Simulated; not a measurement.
# Au2Sc2, PBE: a self-consistent calculation at fixed positions

Program: an electronic-structure code (development build), plane waves with its own PAW datasets. The cell is a crystal's, with a point defect. It was generated, and needn't be a real material.

## Input

Lengths are in Å, energies in eV and positions fractional. Keys for the starting density, mixing and convergence are left out.

```yaml
crystal:
  lattice:
    - [6.645811, 0.092746, -0.159258]
    - [0.046373, 3.362025, 0.047625]
    - [-0.079629, 0.047625, 3.440556]
  atoms:
    - { symbol: Au, position: [0.236025, 0.509928, 0.478608] }
    - { symbol: Sc, position: [0.744097, 0.50156, 0.508921] }
    - { symbol: Au, position: [0.017727, 0.034094, 0.988073] }
    - { symbol: Sc, position: [0.484993, 0.018477, 0.98826] }
kpoints:
  mp_grid: { grid: [3, 5, 5], shift: [0.0, 0.0, 0.0] }
magnetization:
  spin_polarized: false
scf:
  occupations: { method: fermi_dirac }
  lower_state_search: "off"
hamiltonian:
  pseudopotentials: { kind: paw }
  xc: pbe
basis:
  ecutwfc: 420
```

## Result

- Free energy: -30571.8732 eV per cell, -7642.9683 eV per atom (its zero depends on the PAW datasets)
- Energy extrapolated to zero smearing: -30571.7932 eV per cell
- Valence electrons: 60
- k-points at the start of the run: 38
- Spin: not polarised

Electrons near each atom are the smooth valence density's integral over a sphere (radii in Å: Au 1.40, Sc 1.40). The spheres may overlap, only waves up to 11 Å⁻¹ are summed, and the values aren't ionic charges.

| Atom | Electrons |
|---|---|
| Au 1 | 17.93 |
| Sc 2 | 9.60 |
| Au 3 | 17.90 |
| Sc 4 | 9.65 |

Long-wave Fourier components of the smooth valence density, as its integral over the cell times exp(-iG·r), in electrons:

| h k l | d, Å | Re | Im |
|---|---|---|---|
| 1 0 0 | 6.638 | 8.54 | -10.2 |
| 0 0 1 | 3.437 | 0.09 | 0.16 |
| 0 1 0 | 3.360 | -0.30 | -2.68 |
| 2 0 0 | 3.319 | -0.21 | -4.19 |
| 1 0 -1 | 3.113 | 6.59 | 3.26 |
| 1 1 0 | 3.033 | 4.76 | 1.84 |
| 1 0 1 | 2.994 | 2.82 | 3.68 |
| 1 -1 0 | 2.964 | 4.02 | 5.16 |
| 2 0 -1 | 2.446 | 28.8 | -1.11 |
| 0 1 1 | 2.438 | 28.9 | -1.18 |
| 2 1 0 | 2.396 | 27.6 | -2.16 |
| 0 1 -1 | 2.368 | 27.4 | -5.06 |
| 2 0 1 | 2.333 | 26.9 | 2.76 |
| 2 -1 0 | 2.328 | 27.0 | 3.89 |

This state isn't known to be the ground state.
